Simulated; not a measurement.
# SH2, a composed functional: a self-consistent calculation at fixed positions

Program: an electronic-structure code (development build), plane waves with its own PAW datasets. The system is an isolated atom, molecule or cluster in a periodic box.

## Input

Lengths are in Å, energies in eV and positions fractional. Keys for the starting density, mixing and convergence are left out.

```yaml
crystal:
  lattice:
    - [9.63553, 0.0, 0.0]
    - [0.0, 8.7619, 0.0]
    - [0.0, 0.0, 8.991342]
  atoms:
    - { symbol: S, position: [0.544941864, 0.429360131, 0.481869831], spin: 1.0 }
    - { symbol: H, position: [0.428840761, 0.469756447, 0.563030186], spin: 0.0 }
    - { symbol: H, position: [0.571159239, 0.570639869, 0.436969814], spin: 0.0 }
kpoints:
  mp_grid: { grid: [1, 1, 1], shift: [0.0, 0.0, 0.0] }
magnetization:
  spin_polarized: true
scf:
  occupations: { method: gaussian, width: 0.0548 }
hamiltonian:
  pseudopotentials: { kind: paw }
  xc: { exchange: r2scan, correlation: pbesol }
basis:
  ecutwfc: 500
total_charge: -1
```

## Result

- Free energy: -942.7809 eV per cell, -314.2603 eV per atom (its zero depends on the PAW datasets)
- Energy extrapolated to zero smearing: -942.7809 eV per cell
- Valence electrons: 9
- k-points at the start of the run: 1
- Spin: collinear, with every site's spin moment under 0.01 μB

Electrons near each atom are the smooth valence density's integral over a sphere (radii in Å: S 1.32, H 0.66). The spheres may overlap, only waves up to 11 Å⁻¹ are summed, and the values aren't ionic charges.

| Atom | Electrons |
|---|---|
| S 1 | 5.64 |
| H 2 | 0.72 |
| H 3 | 0.78 |

Long-wave Fourier components of the smooth valence density, as its integral over the cell times exp(-iG·r), in electrons:

| h k l | d, Å | Re | Im |
|---|---|---|---|
| 1 0 0 | 9.636 | -6.98 | 1.54 |
| 0 0 1 | 8.991 | -7.13 | -0.62 |
| 0 1 0 | 8.762 | -6.65 | -2.15 |
| 1 0 1 | 6.574 | 6.63 | -0.85 |
| 1 0 -1 | 6.574 | 5.91 | -2.01 |
| 1 1 0 | 6.482 | 6.28 | 0.68 |
| 1 -1 0 | 6.482 | 5.46 | -3.21 |
| 0 1 1 | 6.275 | 5.88 | 2.46 |
| 0 1 -1 | 6.275 | 6.06 | 1.50 |
| 1 1 1 | 5.258 | -5.84 | -1.06 |
| 1 1 -1 | 5.258 | -5.43 | -0.15 |
| 1 -1 1 | 5.258 | -5.28 | 2.47 |
| 1 -1 -1 | 5.258 | -4.49 | 3.34 |
| 2 0 0 | 4.818 | 4.72 | -2.38 |

This state isn't known to be the ground state.
